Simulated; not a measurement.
# O4H2Cr2, PBE: a self-consistent calculation at fixed positions

Program: an electronic-structure code (development build), plane waves with its own PAW datasets. The cell matches entry 1534363 of the Crystallography Open Database, at 0.996 times its volume per atom.

## Input

Lengths are in Å, energies in eV and positions fractional. Keys for the starting density, mixing and convergence are left out.

```yaml
crystal:
  lattice:
    - [4.866475, 0.0, 0.0]
    - [0.0, 4.326199, 0.0]
    - [0.0, 0.0, 2.959032]
  atoms:
    - { symbol: O, position: [0.616, 0.991, 0.0] }
    - { symbol: O, position: [0.116, 0.009, 0.5] }
    - { symbol: H, position: [0.492, 0.178, 0.0] }
    - { symbol: H, position: [0.992, 0.822, 0.5] }
    - { symbol: Cr, position: [0.0, 0.25, 0.0] }
    - { symbol: Cr, position: [0.5, 0.75, 0.5] }
    - { symbol: O, position: [0.306, 0.486, 0.0] }
    - { symbol: O, position: [0.806, 0.514, 0.5] }
kpoints:
  mp_grid: { grid: [4, 4, 6], shift: [0.5, 0.0, 0.5] }
magnetization:
  spin_polarized: false
scf:
  occupations: { method: fermi_dirac }
  lower_state_search: "off"
hamiltonian:
  pseudopotentials: { kind: paw }
  xc: pbe
basis:
  ecutwfc: 420
```

## Result

- Free energy: -9056.8112 eV per cell, -1132.1014 eV per atom (its zero depends on the PAW datasets)
- Energy extrapolated to zero smearing: -9056.6837 eV per cell
- Valence electrons: 54
- k-points at the start of the run: 18
- Spin: not polarised

Electrons near each atom are the smooth valence density's integral over a sphere (radii in Å: O 0.95, H 0.66, Cr 1.40). The spheres may overlap, only waves up to 11 Å⁻¹ are summed, and the values aren't ionic charges.

| Atom | Electrons |
|---|---|
| O 1 | 5.94 |
| O 2 | 5.94 |
| H 3 | 0.98 |
| H 4 | 0.98 |
| Cr 5 | 14.40 |
| Cr 6 | 14.40 |
| O 7 | 5.71 |
| O 8 | 5.71 |

Long-wave Fourier components of the smooth valence density, as the integral over the cell of the density times exp(-iG·r), in electrons:

| h k l | d, Å | Re | Im |
|---|---|---|---|
| 0 1 0 | 4.326 | 0.54 | 0.00 |
| 1 1 0 | 3.233 | -1.17 | -18.6 |
| 1 -1 0 | 3.233 | 1.17 | 18.6 |
| 1 0 1 | 2.528 | 7.10 | -2.20 |
| 1 0 -1 | 2.528 | 7.10 | -2.20 |
| 0 1 1 | 2.442 | 0.00 | -17.1 |
| 0 1 -1 | 2.442 | 0.00 | -17.1 |
| 2 0 0 | 2.433 | 11.9 | -2.66 |
| 1 1 1 | 2.183 | -3.12 | 10.8 |
| 1 1 -1 | 2.183 | -3.12 | 10.8 |
| 1 -1 1 | 2.183 | -3.12 | 10.8 |
| 1 -1 -1 | 2.183 | -3.12 | 10.8 |
| 0 2 0 | 2.163 | -1.52 | 0.00 |
| 2 1 0 | 2.121 | 6.04 | -10.7 |

This state isn't known to be the ground state. Spin polarisation was switched off, and a magnetic state may lie much lower.
